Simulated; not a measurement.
# PYHf, a composed functional: a self-consistent calculation at fixed positions

Program: an electronic-structure code (development build), plane waves with its own PAW datasets. The cell is a known structure type with other elements put in, at an estimated volume. It was generated, and needn't be a real material.

## Input

Lengths are in Å, energies in eV and positions fractional. Keys for the starting density, mixing and convergence are left out.

```yaml
crystal:
  lattice:
    - [2.064414, 3.57567, 0.0]
    - [-2.064414, 3.57567, 0.0]
    - [0.0, 0.0, 6.69481]
  atoms:
    - { symbol: P, position: [0.3333, 0.3334, 0.226] }
    - { symbol: "Y", position: [0.3333, 0.3334, 0.631] }
    - { symbol: Hf, position: [0.0, 0.0, 0.0] }
kpoints:
  mp_grid: { grid: [5, 5, 3], shift: [0.0, 0.0, 0.0] }
magnetization:
  spin_polarized: false
scf:
  occupations: { method: fermi_dirac, width: 0.0274 }
  lower_state_search: "off"
hamiltonian:
  pseudopotentials: { kind: paw }
  xc: { exchange: r2scan, correlation: pbe }
basis:
  ecutwfc: 500
```

## Result

- Free energy: -20349.5999 eV per cell, -6783.2000 eV per atom (its zero depends on the PAW datasets)
- Energy extrapolated to zero smearing: -20349.5970 eV per cell
- Valence electrons: 42
- k-points at the start of the run: 24
- Spin: not polarised

Electrons near each atom are the smooth valence density's integral over a sphere (radii in Å: P 1.39, Y 1.40, Hf 1.40). The spheres may overlap, only waves up to 11 Å⁻¹ are summed, and the values aren't ionic charges.

| Atom | Electrons |
|---|---|
| P 1 | 4.48 |
| Y 2 | 8.70 |
| Hf 3 | 23.55 |

Long-wave Fourier components of the smooth valence density, as its integral over the cell times exp(-iG·r), in electrons:

| h k l | d, Å | Re | Im |
|---|---|---|---|
| 0 0 1 | 6.695 | 18.0 | 2.59 |
| 1 0 0 | 3.576 | 14.8 | -7.49 |
| 1 1 0 | 3.576 | 14.8 | 7.49 |
| 0 1 0 | 3.576 | 14.8 | -7.48 |
| 0 0 2 | 3.347 | 15.4 | -6.40 |
| 1 0 1 | 3.154 | 21.1 | 2.13 |
| 1 0 -1 | 3.154 | 17.8 | 3.93 |
| 1 1 1 | 3.154 | 17.8 | -3.93 |
| 1 1 -1 | 3.154 | 21.1 | -2.13 |
| 0 1 1 | 3.154 | 21.1 | 2.13 |
| 0 1 -1 | 3.154 | 17.8 | 3.93 |
| 1 0 2 | 2.444 | 11.6 | 2.95 |
| 1 0 -2 | 2.444 | 19.1 | -1.16 |
| 1 1 2 | 2.444 | 19.1 | 1.16 |

This state isn't known to be the ground state.
